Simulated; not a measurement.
# Ni3Ta, r2SCAN: a self-consistent calculation at fixed positions

Program: an electronic-structure code (development build), plane waves with its own PAW datasets. The cell is strained, with displaced atoms. It was generated, and needn't be a real material.

## Input

Lengths are in Å, energies in eV and positions fractional. Keys for the starting density, mixing and convergence are left out.

```yaml
crystal:
  lattice:
    - [-0.099035, 3.491428, -0.067897]
    - [3.532896, -0.099035, 0.062586]
    - [1.652611, 1.765975, -3.692806]
  atoms:
    - { symbol: Ni, position: [0.724411, 0.153183, 0.564276] }
    - { symbol: Ni, position: [0.267477, 0.771004, 0.477158] }
    - { symbol: Ta, position: [0.015783, 0.947841, 0.002279] }
    - { symbol: Ni, position: [0.478248, 0.499719, 0.031185] }
kpoints:
  mp_grid: { grid: [6, 6, 5], shift: [0.0, 0.5, 0.0] }
magnetization:
  spin_polarized: false
scf:
  occupations: { method: gaussian, width: 0.1064 }
  lower_state_search: "off"
hamiltonian:
  pseudopotentials: { kind: paw }
  xc: r2scan
basis:
  ecutwfc: 500
```

## Result

- Free energy: -27480.2923 eV per cell, -6870.0731 eV per atom (its zero depends on the PAW datasets)
- Energy extrapolated to zero smearing: -27480.2878 eV per cell
- Valence electrons: 67
- k-points at the start of the run: 90
- Spin: not polarised

Electrons near each atom are the smooth valence density's integral over a sphere (radii in Å: Ni 1.38, Ta 1.40). The spheres may overlap, only waves up to 11 Å⁻¹ are summed, and the values aren't ionic charges.

| Atom | Electrons |
|---|---|
| Ni 1 | 18.41 |
| Ni 2 | 18.36 |
| Ta 3 | 11.76 |
| Ni 4 | 18.46 |

Long-wave Fourier components of the smooth valence density, as its integral over the cell times exp(-iG·r), in electrons:

| h k l | d, Å | Re | Im |
|---|---|---|---|
| 0 0 1 | 3.687 | -5.71 | 0.72 |
| 0 1 0 | 3.224 | 2.60 | 4.74 |
| 1 0 1 | 3.197 | -10.9 | 0.43 |
| 0 1 1 | 3.141 | -9.78 | 4.58 |
| 1 0 0 | 3.107 | -10.7 | -2.68 |
| 1 -1 0 | 2.551 | -6.57 | 4.63 |
| 1 1 1 | 2.413 | -6.48 | -2.80 |
| 1 -1 1 | 2.150 | 32.9 | -8.87 |
| 1 -1 -1 | 2.049 | 34.6 | 0.29 |
| 0 1 -1 | 2.049 | -19.0 | -5.46 |
| 1 0 2 | 2.044 | 1.58 | 0.23 |
| 1 1 2 | 2.022 | 34.7 | -1.89 |
| 1 1 0 | 2.017 | 31.6 | 7.04 |
| 0 1 2 | 1.986 | -10.1 | 5.07 |

This state isn't known to be the ground state.
